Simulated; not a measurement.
# AgSe11PdZr2, r2SCAN: a self-consistent calculation at fixed positions

Program: an electronic-structure code (development build), plane waves with its own PAW datasets. The cell is a known structure type with other elements put in, then strained and with its atoms displaced. It was generated, and needn't be a real material.

## Input

Lengths are in Å, energies in eV and positions fractional. Keys for the starting density, mixing and convergence are left out.

```yaml
crystal:
  lattice:
    - [5.711775, 4.270211, 0.001082]
    - [5.711188, -4.269426, 0.002075]
    - [4.13468, 0.001283, -8.585232]
  atoms:
    - { symbol: Ag, position: [0.004546, 0.977115, 0.001902] }
    - { symbol: Se, position: [0.241948, 0.795418, 0.694225] }
    - { symbol: Se, position: [0.1933, 0.780138, 0.308153] }
    - { symbol: Se, position: [0.747922, 0.210344, 0.296304] }
    - { symbol: Se, position: [0.81715, 0.233997, 0.680393] }
    - { symbol: Pd, position: [0.005949, 0.993613, 0.506413] }
    - { symbol: Se, position: [0.280374, 0.2941, 0.864853] }
    - { symbol: Se, position: [0.717774, 0.723277, 0.112787] }
    - { symbol: Se, position: [0.34798, 0.657768, 0.993701] }
    - { symbol: Se, position: [0.662527, 0.342817, 0.006922] }
    - { symbol: Zr, position: [0.511333, 0.515853, 0.752959] }
    - { symbol: Zr, position: [0.482646, 0.495878, 0.236027] }
    - { symbol: Se, position: [0.260972, 0.237067, 0.337868] }
    - { symbol: Se, position: [0.75043, 0.743538, 0.664711] }
    - { symbol: Se, position: [0.491262, 0.493259, 0.510361] }
kpoints:
  mp_grid: { grid: [3, 3, 2], shift: [0.0, 0.0, 0.5] }
magnetization:
  spin_polarized: false
scf:
  occupations: { method: methfessel_paxton, width: 0.0439 }
  lower_state_search: "off"
hamiltonian:
  pseudopotentials: { kind: paw }
  xc: r2scan
basis:
  ecutwfc: 500
```

## Result

- Free energy: -83237.6233 eV per cell, -5549.1749 eV per atom (its zero depends on the PAW datasets)
- Energy extrapolated to zero smearing: -83237.6235 eV per cell
- Valence electrons: 237
- k-points at the start of the run: 9
- Spin: not polarised

Electrons near each atom are the smooth valence density's integral over a sphere (radii in Å: Ag 1.40, Se 1.40, Pd 1.40, Zr 1.40). The spheres may overlap, only waves up to 11 Å⁻¹ are summed, and the values aren't ionic charges.

| Atom | Electrons |
|---|---|
| Ag 1 | 17.77 |
| Se 2 | 14.96 |
| Se 3 | 14.91 |
| Se 4 | 14.92 |
| Se 5 | 14.87 |
| Pd 6 | 17.15 |
| Se 7 | 14.96 |
| Se 8 | 14.95 |
| Se 9 | 15.07 |
| Se 10 | 15.00 |
| Zr 11 | 10.66 |
| Zr 12 | 10.58 |
| Se 13 | 14.90 |
| Se 14 | 14.94 |
| Se 15 | 15.00 |

Long-wave Fourier components of the smooth valence density, as its integral over the cell times exp(-iG·r), in electrons:

| h k l | d, Å | Re | Im |
|---|---|---|---|
| 0 0 1 | 8.586 | 1.78 | 2.34 |
| 1 0 0 | 6.572 | -12.2 | -2.07 |
| 0 1 0 | 6.572 | -11.3 | 3.37 |
| 1 0 1 | 6.098 | -12.2 | 4.58 |
| 0 1 1 | 6.096 | -17.6 | 0.35 |
| 1 1 1 | 5.617 | 0.88 | 0.68 |
| 1 1 0 | 5.146 | 90.8 | 0.80 |
| 0 1 -1 | 4.636 | -2.84 | 8.04 |
| 1 0 -1 | 4.636 | -6.29 | 1.20 |
| 1 1 2 | 4.354 | 7.29 | -4.53 |
| 0 0 2 | 4.293 | 1.49 | -6.72 |
| 1 -1 0 | 4.270 | 52.6 | -4.77 |
| 1 0 2 | 4.161 | 62.1 | 1.81 |
| 0 1 2 | 4.160 | 52.0 | 5.94 |

This state isn't known to be the ground state.
